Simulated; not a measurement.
# Mg2TaNbBa, PBE +U with spin-orbit coupling: a self-consistent calculation at fixed positions

Program: an electronic-structure code (development build), plane waves with its own PAW datasets. The cell is a crystal's, with a point defect. It was generated, and needn't be a real material.

## Input

Lengths are in Å, energies in eV and positions fractional. Keys for the starting density, mixing and convergence are left out.

```yaml
crystal:
  lattice:
    - [0.005075, 4.552498, 0.002221]
    - [4.542325, 0.005075, 0.000543]
    - [2.273041, 2.276092, -5.502875]
  atoms:
    - { symbol: Mg, position: [0.730214, 0.251356, 0.498904] }
    - { symbol: Mg, position: [0.234542, 0.717351, 0.485916] }
    - { symbol: Ta, position: [0.39414, 0.346646, 0.251787] }
    - { symbol: Nb, position: [0.611854, 0.66817, 0.779409], spin: 1, spin_axis: [0.35661, 0.35709, -0.86332] }
    - { symbol: Ba, position: [0.047969, 0.99707, 0.992147] }
kpoints:
  mp_grid: { grid: [4, 4, 3], shift: [0.0, 0.0, 0.5] }
magnetization:
  noncollinear: true
  spin_orbit: true
scf:
  occupations: { method: gaussian, width: 0.0223 }
hamiltonian:
  pseudopotentials: { kind: paw_fr }
  xc: pbe
  hubbard:
    projectors: all-electron-ortho-atomic
    sites: [{ species: Nb, l: d, u_eff: 3.38 }]
basis:
  ecutwfc: 420
```

## Result

- Free energy: -24300.8025 eV per cell, -4860.1605 eV per atom (its zero depends on the PAW datasets)
- Energy extrapolated to zero smearing: -24300.8019 eV per cell
- Valence electrons: 56
- k-points at the start of the run: 48
- Spin: spinor wavefunctions
- Total spin moment of the cell: about (-0.4, 0.0, -2.4) μB

Electrons near each atom are the smooth valence density's integral over a sphere (radii in Å: Mg 1.40, Ta 1.40, Nb 1.40, Ba 1.40). The spheres may overlap, only waves up to 11 Å⁻¹ are summed, and the values aren't ionic charges. The spin moments are the program's own, under a smooth weight round each atom that overlaps its neighbours', so an atom can show some of a neighbour's spin and they needn't add up to the total.

| Atom | Electrons | Spin moment (x, y, z), μB |
|---|---|---|
| Mg 1 | 9.38 | -0.01, 0.00, -0.06 |
| Mg 2 | 9.32 | 0.00, 0.00, -0.02 |
| Ta 3 | 11.32 | 0.09, -0.02, 0.61 |
| Nb 4 | 11.50 | -0.33, 0.04, -1.98 |
| Ba 5 | 7.49 | -0.01, 0.00, -0.04 |

Eigenvalues of the Hubbard occupation matrices (spin and orbital together):

- Nb 4 4d: 0.06 0.07 0.09 0.19 0.23 0.78 0.79 0.86 0.91 0.92

Long-wave Fourier components of the smooth valence density, as its integral over the cell times exp(-iG·r), in electrons:

| h k l | d, Å | Re | Im |
|---|---|---|---|
| 0 0 1 | 5.504 | -8.69 | -0.65 |
| 1 0 0 | 4.208 | -8.99 | -1.30 |
| 1 0 1 | 4.205 | -7.62 | -0.09 |
| 0 1 0 | 4.199 | -5.79 | 0.54 |
| 0 1 1 | 4.199 | -8.09 | 3.03 |
| 1 1 1 | 3.219 | 3.67 | -6.97 |
| 1 -1 0 | 3.212 | 2.79 | -0.90 |
| 1 0 -1 | 2.858 | 10.7 | -0.18 |
| 1 0 2 | 2.856 | 11.9 | -2.45 |
| 0 1 -1 | 2.855 | 13.9 | 0.63 |
| 0 1 2 | 2.854 | 5.06 | -1.63 |
| 1 1 0 | 2.780 | 14.6 | 1.73 |
| 1 1 2 | 2.778 | 19.2 | 2.97 |
| 1 -1 -1 | 2.775 | 21.0 | -1.22 |

This state isn't known to be the ground state.
